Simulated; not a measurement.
# C2K2V2Zr2Si2, a composed functional: a self-consistent calculation at fixed positions

Program: an electronic-structure code (development build), plane waves with its own PAW datasets. The cell is a stack of two films. It was generated, and needn't be a real material.

## Input

Lengths are in Å, energies in eV and positions fractional. Keys for the starting density, mixing and convergence are left out.

```yaml
crystal:
  lattice:
    - [4.160512, 0.006755, 0.009722]
    - [-0.996033, -3.711115, -0.000735]
    - [0.037928, -0.00682, 16.150331]
  atoms:
    - { symbol: C, position: [0.392193, 0.036244, 0.2201] }
    - { symbol: C, position: [0.248129, 0.526316, 0.470287] }
    - { symbol: K, position: [0.799891, 0.776638, 0.323376] }
    - { symbol: K, position: [0.921433, 0.316489, 0.072389] }
    - { symbol: V, position: [0.597257, 0.872668, 0.617713], spin: 2.0 }
    - { symbol: V, position: [0.020845, 0.39865, 0.627768], spin: 2.0 }
    - { symbol: Zr, position: [0.627452, 0.438459, 0.865293] }
    - { symbol: Zr, position: [0.054531, 0.907505, 0.771036] }
    - { symbol: Si, position: [0.575448, 0.365121, 0.713889] }
    - { symbol: Si, position: [0.124776, 0.841419, 0.920912] }
kpoints:
  mp_grid: { grid: [5, 5, 2], shift: [0.5, 0.5, 0.5] }
magnetization:
  spin_polarized: true
scf:
  occupations: { method: fermi_dirac }
hamiltonian:
  pseudopotentials: { kind: paw }
  xc:
    exchange: { pbe: { weight: 1.0, kappa: 0.754, mu: 0.2215 } }
    correlation: pbesol
basis:
  ecutwfc: 420
```

## Result

- Free energy: -19064.9753 eV per cell, -1906.4975 eV per atom (its zero depends on the PAW datasets)
- Energy extrapolated to zero smearing: -19064.8402 eV per cell
- Valence electrons: 84
- k-points at the start of the run: 25
- Spin: collinear
- Total spin moment of the cell: about 3.0 μB

Electrons near each atom are the smooth valence density's integral over a sphere (radii in Å: C 1.06, K 1.40, V 1.40, Zr 1.40, Si 1.40). The spheres may overlap, only waves up to 11 Å⁻¹ are summed, and the values aren't ionic charges. The spin moments are the program's own, from other spheres that don't overlap.

| Atom | Electrons | Spin moment, μB |
|---|---|---|
| C 1 | 3.15 | 2.04 |
| C 2 | 3.03 | -1.00 |
| K 3 | 7.83 | 0.04 |
| K 4 | 7.84 | 0.03 |
| V 5 | 12.20 | 0.82 |
| V 6 | 12.30 | 0.25 |
| Zr 7 | 10.33 | 0.02 |
| Zr 8 | 10.35 | -0.01 |
| Si 9 | 4.00 | -0.01 |
| Si 10 | 3.53 | 0.00 |

Long-wave Fourier components of the smooth valence density, as its integral over the cell times exp(-iG·r), in electrons:

| h k l | d, Å | Re | Im |
|---|---|---|---|
| 0 0 1 | 16.150 | -5.71 | 27.4 |
| 0 0 2 | 8.075 | -12.1 | -9.19 |
| 0 0 3 | 5.383 | 9.33 | 8.96 |
| 0 0 4 | 4.037 | -18.9 | -11.2 |
| 1 0 0 | 4.016 | 8.48 | 10.9 |
| 1 0 1 | 3.902 | 1.14 | 3.12 |
| 1 0 -1 | 3.893 | 2.41 | -0.91 |
| 0 1 0 | 3.709 | -3.26 | 2.92 |
| 0 1 1 | 3.616 | -1.06 | -11.4 |
| 0 1 -1 | 3.615 | -1.91 | -5.91 |
| 1 0 2 | 3.603 | -1.53 | -6.69 |
| 1 0 -2 | 3.589 | 0.11 | 3.19 |
| 0 1 2 | 3.372 | -16.9 | -8.24 |
| 0 1 -2 | 3.370 | -1.39 | -4.26 |

This state isn't known to be the ground state.
